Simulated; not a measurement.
# PdTiO2, a composed functional: a self-consistent calculation at fixed positions

Program: an electronic-structure code (development build), plane waves with its own PAW datasets. The cell is a known structure type with other elements put in, at an estimated volume. It was generated, and needn't be a real material.

## Input

Lengths are in Å, energies in eV and positions fractional. Keys for the starting density, mixing and convergence are left out.

```yaml
crystal:
  lattice:
    - [1.45972677, 2.52831819, 0.0]
    - [-1.45972677, 2.52831819, 0.0]
    - [0.0, -1.68554579, 6.1159734]
  atoms:
    - { symbol: Pd, position: [0.0, 0.0, 0.0], spin: 1.0 }
    - { symbol: Ti, position: [0.5, 0.5, 0.5], spin: 1.0 }
    - { symbol: O, position: [0.11215, 0.11215, 0.33645] }
    - { symbol: O, position: [0.88785, 0.88785, 0.66355] }
kpoints:
  mp_grid: { grid: [4, 4, 2], shift: [0, 0, 0] }
magnetization:
  spin_polarized: true
scf:
  occupations: { method: gaussian, width: 0.0978 }
hamiltonian:
  pseudopotentials: { kind: paw }
  xc:
    exchange: pbe
    correlation: pbe
    exx: { coeff: 0.138, omega: 0.24 }
basis:
  ecutwfc: 420
```

## Result

The hybrid ran on the mesh above. Its free energy and density were then corrected to a 7×7×3 mesh, by adding the change that a PBE run showed between the two meshes.

- Free energy: -10611.0473 eV per cell, -2652.7618 eV per atom (its zero depends on the PAW datasets)
- Valence electrons: 42
- k-points at the start of the run: 14
- Spin: collinear, with every site's spin moment under 0.01 μB

Electrons near each atom are the smooth valence density's integral over a sphere (radii in Å: Pd 1.40, Ti 1.40, O 0.95). The spheres may overlap, only waves up to 11 Å⁻¹ are summed, and the values aren't ionic charges.

| Atom | Electrons |
|---|---|
| Pd 1 | 17.35 |
| Ti 2 | 12.16 |
| O 3 | 5.84 |
| O 4 | 5.84 |

Long-wave Fourier components of the smooth valence density, as its integral over the cell times exp(-iG·r), in electrons:

| h k l | d, Å | Re | Im |
|---|---|---|---|
| 0 0 1 | 6.116 | 0.05 | 0.00 |
| 0 0 2 | 3.058 | 15.1 | 0.00 |
| 0 1 0 | 2.505 | 9.61 | 0.00 |
| 1 0 0 | 2.505 | 9.61 | 0.00 |
| 1 1 -1 | 2.505 | 9.61 | 0.00 |
| 0 1 -1 | 2.437 | 16.7 | 0.00 |
| 1 0 -1 | 2.437 | 16.7 | 0.00 |
| 1 1 0 | 2.437 | 16.7 | 0.00 |
| 0 1 1 | 2.214 | 7.41 | 0.00 |
| 1 0 1 | 2.214 | 7.41 | 0.00 |
| 1 1 -2 | 2.214 | 7.41 | 0.00 |
| 0 1 -2 | 2.082 | -3.10 | 0.00 |
| 1 0 -2 | 2.082 | -3.10 | 0.00 |
| 1 1 1 | 2.082 | -3.10 | 0.00 |

This state isn't known to be the ground state.
